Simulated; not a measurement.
# AuLi2Sb, r2SCAN: a self-consistent calculation at fixed positions

Program: an electronic-structure code (development build), plane waves with its own PAW datasets. The cell is strained, with displaced atoms. It was generated, and needn't be a real material.

## Input

Lengths are in Å, energies in eV and positions fractional. Keys for the starting density, mixing and convergence are left out.

```yaml
crystal:
  lattice:
    - [0.030776, 3.205, 3.343473]
    - [3.391034, -0.015546, 3.389794]
    - [3.327381, 3.187668, 0.048107]
  atoms:
    - { symbol: Au, position: [0.801115, 0.686275, 0.762149] }
    - { symbol: Li, position: [0.527132, 0.504861, 0.492283] }
    - { symbol: Sb, position: [0.043017, 0.924124, 0.000908] }
    - { symbol: Li, position: [0.22211, 0.355761, 0.163562] }
kpoints:
  mp_grid: { grid: [5, 5, 5], shift: [0.5, 0.5, 0.5] }
magnetization:
  spin_polarized: false
scf:
  occupations: { method: fermi_dirac, width: 0.0272 }
  lower_state_search: "off"
hamiltonian:
  pseudopotentials: { kind: paw }
  xc: r2scan
basis:
  ecutwfc: 500
```

## Result

- Free energy: -20074.4578 eV per cell, -5018.6144 eV per atom (its zero depends on the PAW datasets)
- Energy extrapolated to zero smearing: -20074.4574 eV per cell
- Valence electrons: 40
- k-points at the start of the run: 63
- Spin: not polarised

Electrons near each atom are the smooth valence density's integral over a sphere (radii in Å: Au 1.40, Li 1.40, Sb 1.40). The spheres may overlap, only waves up to 11 Å⁻¹ are summed, and the values aren't ionic charges.

| Atom | Electrons |
|---|---|
| Au 1 | 17.92 |
| Li 2 | 2.67 |
| Sb 3 | 13.24 |
| Li 4 | 3.03 |

Long-wave Fourier components of the smooth valence density, as the integral over the cell of the density times exp(-iG·r), in electrons:

| h k l | d, Å | Re | Im |
|---|---|---|---|
| 0 1 0 | 3.851 | 0.51 | 16.3 |
| 1 1 1 | 3.827 | 8.27 | -9.51 |
| 1 0 0 | 3.783 | 12.9 | 8.71 |
| 0 0 1 | 3.756 | 10.6 | 11.9 |
| 0 1 1 | 3.343 | -3.51 | 0.62 |
| 1 1 0 | 3.342 | -3.10 | 1.53 |
| 1 0 1 | 3.204 | -1.92 | 0.76 |
| 1 2 1 | 2.397 | 16.9 | 6.81 |
| 1 0 -1 | 2.331 | 18.3 | -4.88 |
| 1 -1 0 | 2.325 | 14.2 | -9.51 |
| 2 1 1 | 2.313 | 18.2 | -3.38 |
| 0 1 -1 | 2.312 | 15.9 | 5.57 |
| 1 1 2 | 2.301 | 18.3 | 1.40 |
| 0 2 1 | 2.029 | 7.74 | 0.49 |

This state isn't known to be the ground state.
